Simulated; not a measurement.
# Na4Te4, PBE with spin-orbit coupling: a self-consistent calculation at fixed positions

Program: an electronic-structure code (development build), plane waves with its own PAW datasets. The cell is a known structure type with other elements put in, then strained and with its atoms displaced. It was generated, and needn't be a real material.

## Input

Lengths are in Å, energies in eV and positions fractional. Keys for the starting density, mixing and convergence are left out.

```yaml
crystal:
  lattice:
    - [6.687084, -0.00409, 0.007952]
    - [-0.002605, 4.252212, 0.005834]
    - [0.008489, 0.009777, 7.118936]
  atoms:
    - { symbol: Na, position: [0.072992, 0.255324, 0.197783] }
    - { symbol: Na, position: [0.473334, 0.683501, 0.721947] }
    - { symbol: Na, position: [0.522447, 0.246727, 0.305392] }
    - { symbol: Na, position: [0.957659, 0.742228, 0.791353] }
    - { symbol: Te, position: [0.209339, 0.242813, 0.563851] }
    - { symbol: Te, position: [0.299201, 0.81397, 0.068622] }
    - { symbol: Te, position: [0.736052, 0.297075, 0.904668] }
    - { symbol: Te, position: [0.785148, 0.714421, 0.420652] }
kpoints:
  mp_grid: { grid: [3, 4, 3], shift: [0.5, 0.5, 0.0] }
magnetization:
  noncollinear: true
  spin_orbit: true
scf:
  occupations: { method: fermi_dirac }
hamiltonian:
  pseudopotentials: { kind: paw_fr }
  xc: pbe
basis:
  ecutwfc: 420
```

## Result

- Free energy: -33877.6925 eV per cell, -4234.7116 eV per atom (its zero depends on the PAW datasets)
- Energy extrapolated to zero smearing: -33877.5715 eV per cell
- Valence electrons: 100
- k-points at the start of the run: 18
- Spin: spinor wavefunctions, with every site's spin moment under 0.01 μB

Electrons near each atom are the smooth valence density's integral over a sphere (radii in Å: Na 1.40, Te 1.40). The spheres may overlap, only waves up to 11 Å⁻¹ are summed, and the values aren't ionic charges.

| Atom | Electrons |
|---|---|
| Na 1 | 8.53 |
| Na 2 | 8.51 |
| Na 3 | 8.48 |
| Na 4 | 8.55 |
| Te 5 | 14.11 |
| Te 6 | 14.15 |
| Te 7 | 14.13 |
| Te 8 | 14.08 |

Long-wave Fourier components of the smooth valence density, as its integral over the cell times exp(-iG·r), in electrons:

| h k l | d, Å | Re | Im |
|---|---|---|---|
| 0 0 1 | 7.119 | -0.37 | 1.38 |
| 1 0 0 | 6.687 | 0.18 | -0.98 |
| 1 0 1 | 4.880 | -6.22 | 0.41 |
| 1 0 -1 | 4.868 | 2.65 | -2.10 |
| 0 1 0 | 4.252 | -4.43 | -1.36 |
| 0 1 1 | 3.655 | -4.07 | -3.32 |
| 0 1 -1 | 3.646 | 10.5 | 7.42 |
| 1 -1 0 | 3.590 | 4.67 | -8.05 |
| 1 1 0 | 3.586 | -3.10 | -10.9 |
| 0 0 2 | 3.559 | 0.39 | 4.47 |
| 2 0 0 | 3.344 | -13.5 | 1.91 |
| 1 1 1 | 3.207 | 29.3 | 0.88 |
| 1 -1 -1 | 3.207 | -30.3 | -0.56 |
| 1 -1 1 | 3.204 | -33.7 | -0.71 |

This state isn't known to be the ground state.
